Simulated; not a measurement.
# CsFe2As2, HSE06: a self-consistent calculation at fixed positions

Program: an electronic-structure code (development build), plane waves with its own PAW datasets. The cell is a known structure type with other elements put in, at an estimated volume. It was generated, and needn't be a real material.

## Input

Lengths are in Å, energies in eV and positions fractional. Keys for the starting density, mixing and convergence are left out.

```yaml
crystal:
  lattice:
    - [0.0, 3.947118, 0.0]
    - [3.947118, 0.0, 0.0]
    - [1.973559, 1.973559, -7.188664]
  atoms:
    - { symbol: Cs, position: [0.0, 0.0, 0.0] }
    - { symbol: Fe, position: [0.75, 0.25, 0.5] }
    - { symbol: Fe, position: [0.25, 0.75, 0.5] }
    - { symbol: As, position: [0.37, 0.37, 0.26] }
    - { symbol: As, position: [0.63, 0.63, 0.74] }
kpoints:
  mp_grid: { grid: [3, 3, 2], shift: [0, 0, 0] }
magnetization:
  spin_polarized: false
scf:
  occupations: { method: fermi_dirac }
hamiltonian:
  pseudopotentials: { kind: paw }
  xc: hse06
basis:
  ecutwfc: 420
```

## Result

The hybrid ran on the mesh above. Its free energy and density were then corrected to a 5×5×3 mesh, by adding the change that a PBE run showed between the two meshes.

- Free energy: -24343.8717 eV per cell, -4868.7743 eV per atom (its zero depends on the PAW datasets)
- Valence electrons: 71
- k-points at the start of the run: 8
- Spin: not polarised

Electrons near each atom are the smooth valence density's integral over a sphere (radii in Å: Cs 1.40, Fe 1.40, As 1.40). The spheres may overlap, only waves up to 11 Å⁻¹ are summed, and the values aren't ionic charges.

| Atom | Electrons |
|---|---|
| Cs 1 | 6.75 |
| Fe 2 | 15.37 |
| Fe 3 | 15.37 |
| As 4 | 14.00 |
| As 5 | 14.00 |

Long-wave Fourier components of the smooth valence density, as its integral over the cell times exp(-iG·r), in electrons:

| h k l | d, Å | Re | Im |
|---|---|---|---|
| 0 0 1 | 7.189 | -24.5 | 0.00 |
| 0 1 0 | 3.806 | -11.3 | 0.00 |
| 0 1 1 | 3.806 | -11.3 | 0.00 |
| 1 0 0 | 3.806 | -11.3 | 0.00 |
| 1 0 1 | 3.806 | -11.3 | 0.00 |
| 0 0 2 | 3.594 | 6.88 | 0.00 |
| 0 1 2 | 3.047 | 18.6 | 0.00 |
| 0 1 -1 | 3.047 | 18.6 | 0.00 |
| 1 0 2 | 3.047 | 18.6 | 0.00 |
| 1 0 -1 | 3.047 | 18.6 | 0.00 |
| 1 1 1 | 2.791 | -0.05 | 0.00 |
| 1 -1 0 | 2.791 | -0.05 | 0.00 |
| 1 1 0 | 2.602 | 21.8 | 0.00 |
| 1 1 2 | 2.602 | 21.8 | 0.00 |

This state isn't known to be the ground state.
